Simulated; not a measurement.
# LuP, PBE: a self-consistent calculation at fixed positions

Program: an electronic-structure code (development build), plane waves with its own PAW datasets. The cell is a known structure type with other elements put in, then strained and with its atoms displaced. It was generated, and needn't be a real material.

## Input

Lengths are in Å, energies in eV and positions fractional. Keys for the starting density, mixing and convergence are left out.

```yaml
crystal:
  lattice:
    - [-0.011663, 2.751167, 2.750739]
    - [2.740601, 0.010141, 2.728936]
    - [2.751894, 2.740657, -0.001153]
  atoms:
    - { symbol: Lu, position: [0.929836, 0.981429, 0.044044] }
    - { symbol: P, position: [0.56516, 0.357256, 0.564234] }
kpoints:
  mp_grid: { grid: [6, 6, 6], shift: [0.5, 0.0, 0.0] }
magnetization:
  spin_polarized: false
scf:
  occupations: { method: fermi_dirac }
  lower_state_search: "off"
hamiltonian:
  pseudopotentials: { kind: paw }
  xc: pbe
basis:
  ecutwfc: 420
```

## Result

- Free energy: -15490.3550 eV per cell, -7745.1775 eV per atom (its zero depends on the PAW datasets)
- Energy extrapolated to zero smearing: -15490.3549 eV per cell
- Valence electrons: 30
- k-points at the start of the run: 108
- Spin: not polarised

Electrons near each atom are the smooth valence density's integral over a sphere (radii in Å: Lu 1.40, P 1.39). The spheres may overlap, only waves up to 11 Å⁻¹ are summed, and the values aren't ionic charges.

| Atom | Electrons |
|---|---|
| Lu 1 | 23.12 |
| P 2 | 4.88 |

Long-wave Fourier components of the smooth valence density, as its integral over the cell times exp(-iG·r), in electrons:

| h k l | d, Å | Re | Im |
|---|---|---|---|
| 1 0 0 | 3.186 | 14.1 | 8.50 |
| 0 0 1 | 3.170 | 15.1 | -4.01 |
| 1 1 1 | 3.168 | 14.9 | 4.75 |
| 0 1 0 | 3.152 | 16.3 | 0.39 |
| 0 1 1 | 2.752 | 17.4 | -1.85 |
| 1 0 1 | 2.741 | 17.0 | 1.53 |
| 1 1 0 | 2.740 | 15.2 | 9.32 |
| 1 0 -1 | 1.950 | 9.46 | 8.02 |
| 2 1 1 | 1.945 | 9.35 | 7.95 |
| 1 -1 0 | 1.942 | 11.6 | 3.63 |
| 1 1 2 | 1.942 | 12.3 | -0.03 |
| 1 2 1 | 1.934 | 11.3 | 4.88 |
| 0 1 -1 | 1.931 | 11.2 | 4.83 |
| 1 -1 -1 | 1.663 | 8.42 | 5.65 |

This state isn't known to be the ground state.
